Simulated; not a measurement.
# PtMn3, a composed functional: a self-consistent calculation at fixed positions

Program: an electronic-structure code (development build), plane waves with its own PAW datasets. The cell is strained, with displaced atoms. It was generated, and needn't be a real material.

## Input

Lengths are in Å, energies in eV and positions fractional. Keys for the starting density, mixing and convergence are left out.

```yaml
crystal:
  lattice:
    - [3.852888, -0.004667, 0.040061]
    - [-0.004667, 3.927407, -0.002925]
    - [0.040061, -0.002925, 3.905421]
  atoms:
    - { symbol: Pt, position: [0.01014, 0.005933, 0.019227] }
    - { symbol: Mn, position: [0.002682, 0.521128, 0.516136] }
    - { symbol: Mn, position: [0.474806, 3.4e-05, 0.536505] }
    - { symbol: Mn, position: [0.507849, 0.499889, 0.005525] }
kpoints:
  mp_grid: { grid: [5, 5, 5], shift: [0.0, 0.5, 0.0] }
magnetization:
  spin_polarized: false
scf:
  occupations: { method: fermi_dirac }
  lower_state_search: "off"
hamiltonian:
  pseudopotentials: { kind: paw }
  xc: { exchange: rpw86, correlation: pbe }
basis:
  ecutwfc: 420
```

## Result

- Free energy: -24369.2421 eV per cell, -6092.3105 eV per atom (its zero depends on the PAW datasets)
- Energy extrapolated to zero smearing: -24369.1084 eV per cell
- Valence electrons: 63
- k-points at the start of the run: 63
- Spin: not polarised

Electrons near each atom are the smooth valence density's integral over a sphere (radii in Å: Pt 1.40, Mn 1.40). The spheres may overlap, only waves up to 11 Å⁻¹ are summed, and the values aren't ionic charges.

| Atom | Electrons |
|---|---|
| Pt 1 | 16.97 |
| Mn 2 | 14.42 |
| Mn 3 | 14.44 |
| Mn 4 | 14.41 |

Long-wave Fourier components of the smooth valence density, as the integral over the cell of the density times exp(-iG·r), in electrons:

| h k l | d, Å | Re | Im |
|---|---|---|---|
| 0 1 0 | 3.927 | 1.37 | 1.09 |
| 0 0 1 | 3.905 | 1.53 | 1.93 |
| 1 0 0 | 3.852 | 1.35 | -2.33 |
| 1 0 1 | 2.771 | 0.04 | -0.54 |
| 0 1 -1 | 2.771 | 0.36 | -2.08 |
| 0 1 1 | 2.767 | 0.00 | -1.29 |
| 1 -1 0 | 2.753 | 0.29 | -3.45 |
| 1 1 0 | 2.747 | 0.27 | -1.56 |
| 1 0 -1 | 2.715 | -0.65 | 3.58 |
| 1 -1 1 | 2.267 | 32.7 | -2.31 |
| 1 1 1 | 2.261 | 32.3 | -5.06 |
| 1 -1 -1 | 2.234 | 31.5 | 5.50 |
| 1 1 -1 | 2.232 | 31.7 | 2.76 |
| 0 2 0 | 1.964 | 27.8 | -2.37 |

This state isn't known to be the ground state. Spin polarisation was switched off, and a magnetic state may lie much lower.
